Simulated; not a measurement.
# Tl3Pd3Gd3, PBE: a self-consistent calculation at fixed positions

Program: an electronic-structure code (development build), plane waves with its own PAW datasets. The cell matches entry 1523616 of the Crystallography Open Database, at 0.981 times its volume per atom.

## Input

Lengths are in Å, energies in eV and positions fractional. Keys for the starting density, mixing and convergence are left out.

```yaml
crystal:
  lattice:
    - [3.858041, 6.682319, 0.0]
    - [-3.858041, 6.682319, 0.0]
    - [0.0, 0.0, 3.782529]
  atoms:
    - { symbol: Tl, position: [0.245, 0.755, 0.0] }
    - { symbol: Tl, position: [0.755, 0.0, 0.0] }
    - { symbol: Tl, position: [0.0, 0.245, 0.0] }
    - { symbol: Pd, position: [0.0, 0.0, 0.5] }
    - { symbol: Pd, position: [0.3333, 0.3334, 0.0] }
    - { symbol: Pd, position: [0.6667, 0.6666, 0.0] }
    - { symbol: Gd, position: [0.585, 0.415, 0.5] }
    - { symbol: Gd, position: [0.415, 0.0, 0.5] }
    - { symbol: Gd, position: [0.0, 0.585, 0.5] }
kpoints:
  mp_grid: { grid: [3, 3, 5], shift: [0.0, 0.0, 0.0] }
magnetization:
  spin_polarized: false
scf:
  occupations: { method: fermi_dirac }
  lower_state_search: "off"
hamiltonian:
  pseudopotentials: { kind: paw }
  xc: pbe
basis:
  ecutwfc: 420
```

## Result

- Free energy: -83231.8292 eV per cell, -9247.9810 eV per atom (its zero depends on the PAW datasets)
- Energy extrapolated to zero smearing: -83230.5488 eV per cell
- Valence electrons: 147
- k-points at the start of the run: 12
- Spin: not polarised

Electrons near each atom are the smooth valence density's integral over a sphere (radii in Å: Tl 1.40, Pd 1.40, Gd 1.40). The spheres may overlap, only waves up to 11 Å⁻¹ are summed, and the values aren't ionic charges.

| Atom | Electrons |
|---|---|
| Tl 1 | 11.49 |
| Tl 2 | 11.49 |
| Tl 3 | 11.49 |
| Pd 4 | 17.56 |
| Pd 5 | 17.34 |
| Pd 6 | 17.34 |
| Gd 7 | 15.89 |
| Gd 8 | 15.89 |
| Gd 9 | 15.89 |

Long-wave Fourier components of the smooth valence density, as its integral over the cell times exp(-iG·r), in electrons:

| h k l | d, Å | Re | Im |
|---|---|---|---|
| 0 1 0 | 6.682 | 0.55 | 0.00 |
| 1 1 0 | 6.682 | 0.57 | 0.00 |
| 1 0 0 | 6.682 | 0.57 | 0.00 |
| 1 2 0 | 3.858 | 17.4 | -7.08 |
| 1 -1 0 | 3.858 | 17.4 | -7.08 |
| 2 1 0 | 3.858 | 17.4 | 7.08 |
| 0 0 1 | 3.783 | 1.88 | 0.00 |
| 0 2 0 | 3.341 | 14.8 | 0.00 |
| 2 2 0 | 3.341 | 14.8 | 0.00 |
| 2 0 0 | 3.341 | 14.8 | 0.00 |
| 0 1 1 | 3.292 | -8.83 | 0.00 |
| 0 1 -1 | 3.292 | -8.83 | 0.00 |
| 1 1 1 | 3.292 | -8.82 | 0.00 |
| 1 1 -1 | 3.292 | -8.82 | 0.00 |

This state isn't known to be the ground state.
